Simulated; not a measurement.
# LuAs3, r2SCAN: a self-consistent calculation at fixed positions

Program: an electronic-structure code (development build), plane waves with its own PAW datasets. The cell is a known structure type with other elements put in, at an estimated volume, with no exact symmetry. It was generated, and needn't be a real material.

## Input

Lengths are in Å, energies in eV and positions fractional. Keys for the starting density, mixing and convergence are left out.

```yaml
crystal:
  lattice:
    - [4.4096518, 0.0098396, -0.01385943]
    - [0.0098396, 4.38474743, -0.00597523]
    - [-0.01385943, -0.00597523, 4.40025638]
  atoms:
    - { symbol: Lu, position: [0.008441, 0.980366, 0.97241] }
    - { symbol: As, position: [0.00429, 0.491711, 0.497137] }
    - { symbol: As, position: [0.516651, 0.036732, 0.522508] }
    - { symbol: As, position: [0.502517, 0.50743, 0.98033] }
kpoints:
  mp_grid: { grid: [4, 4, 4], shift: [0.0, 0.5, 0.5] }
magnetization:
  spin_polarized: false
scf:
  occupations: { method: fermi_dirac }
  lower_state_search: "off"
hamiltonian:
  pseudopotentials: { kind: paw }
  xc: r2scan
basis:
  ecutwfc: 500
```

## Result

- Free energy: -29338.7877 eV per cell, -7334.6969 eV per atom (its zero depends on the PAW datasets)
- Energy extrapolated to zero smearing: -29338.7554 eV per cell
- Valence electrons: 70
- k-points at the start of the run: 32
- Spin: not polarised

Electrons near each atom are the smooth valence density's integral over a sphere (radii in Å: Lu 1.40, As 1.40). The spheres may overlap, only waves up to 11 Å⁻¹ are summed, and the values aren't ionic charges.

| Atom | Electrons |
|---|---|
| Lu 1 | 22.78 |
| As 2 | 13.94 |
| As 3 | 13.92 |
| As 4 | 13.92 |

Long-wave Fourier components of the smooth valence density, as its integral over the cell times exp(-iG·r), in electrons:

| h k l | d, Å | Re | Im |
|---|---|---|---|
| 1 0 0 | 4.410 | 8.25 | 0.06 |
| 0 0 1 | 4.400 | 7.90 | 6.55 |
| 0 1 0 | 4.385 | 7.72 | -0.31 |
| 1 0 -1 | 3.124 | 6.81 | -1.70 |
| 1 1 0 | 3.116 | 7.64 | 3.73 |
| 0 1 -1 | 3.110 | 7.30 | 2.11 |
| 1 0 1 | 3.105 | 6.74 | -1.37 |
| 1 -1 0 | 3.102 | 6.95 | -3.23 |
| 0 1 1 | 3.102 | 7.05 | 8.82 |
| 1 1 -1 | 2.551 | 41.7 | -4.88 |
| 1 -1 -1 | 2.538 | 40.7 | -4.63 |
| 1 1 1 | 2.535 | 40.5 | 0.59 |
| 1 -1 1 | 2.533 | 41.8 | 0.63 |
| 2 0 0 | 2.205 | 37.0 | -3.75 |

This state isn't known to be the ground state.
